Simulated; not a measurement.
# P2C2Li, PBE: a self-consistent calculation at fixed positions

Program: an electronic-structure code (development build), plane waves with its own PAW datasets. The cell is a known structure type with other elements put in, at an estimated volume. It was generated, and needn't be a real material.

## Input

Lengths are in Å, energies in eV and positions fractional. Keys for the starting density, mixing and convergence are left out.

```yaml
crystal:
  lattice:
    - [0.0, 3.685165, 0.0]
    - [3.685165, 0.0, 0.0]
    - [1.842583, 1.842583, -4.527055]
  atoms:
    - { symbol: P, position: [0.388, 0.388, 0.224] }
    - { symbol: P, position: [0.612, 0.612, 0.776] }
    - { symbol: C, position: [0.75, 0.25, 0.5] }
    - { symbol: C, position: [0.25, 0.75, 0.5] }
    - { symbol: Li, position: [0.0, 0.0, 0.0] }
kpoints:
  mp_grid: { grid: [5, 5, 4], shift: [0.5, 0.5, 0.5] }
magnetization:
  spin_polarized: false
scf:
  occupations: { method: methfessel_paxton, width: 0.0941 }
  lower_state_search: "off"
hamiltonian:
  pseudopotentials: { kind: paw }
  xc: pbe
basis:
  ecutwfc: 420
```

## Result

- Free energy: -2210.1475 eV per cell, -442.0295 eV per atom (its zero depends on the PAW datasets)
- Energy extrapolated to zero smearing: -2210.1472 eV per cell
- Valence electrons: 21
- k-points at the start of the run: 30
- Spin: not polarised

Electrons near each atom are the smooth valence density's integral over a sphere (radii in Å: P 1.39, C 1.06, Li 1.40). The spheres may overlap, only waves up to 11 Å⁻¹ are summed, and the values aren't ionic charges.

| Atom | Electrons |
|---|---|
| P 1 | 4.90 |
| P 2 | 4.90 |
| C 3 | 3.40 |
| C 4 | 3.40 |
| Li 5 | 2.63 |

Long-wave Fourier components of the smooth valence density, as its integral over the cell times exp(-iG·r), in electrons:

| h k l | d, Å | Re | Im |
|---|---|---|---|
| 0 0 1 | 4.527 | -2.89 | 0.00 |
| 0 1 0 | 3.413 | -1.46 | 0.00 |
| 0 1 1 | 3.413 | -1.46 | 0.00 |
| 1 0 0 | 3.413 | -1.46 | 0.00 |
| 1 0 1 | 3.413 | -1.46 | 0.00 |
| 1 1 1 | 2.606 | 0.18 | 0.00 |
| 1 -1 0 | 2.606 | 0.19 | 0.00 |
| 0 1 2 | 2.335 | 2.32 | 0.00 |
| 1 0 2 | 2.335 | 2.32 | 0.00 |
| 0 1 -1 | 2.335 | 2.32 | 0.00 |
| 1 0 -1 | 2.335 | 2.32 | 0.00 |
| 0 0 2 | 2.264 | 3.23 | 0.00 |
| 1 -1 1 | 2.258 | 4.80 | 0.00 |
| 1 -1 -1 | 2.258 | 4.80 | 0.00 |

This state isn't known to be the ground state.
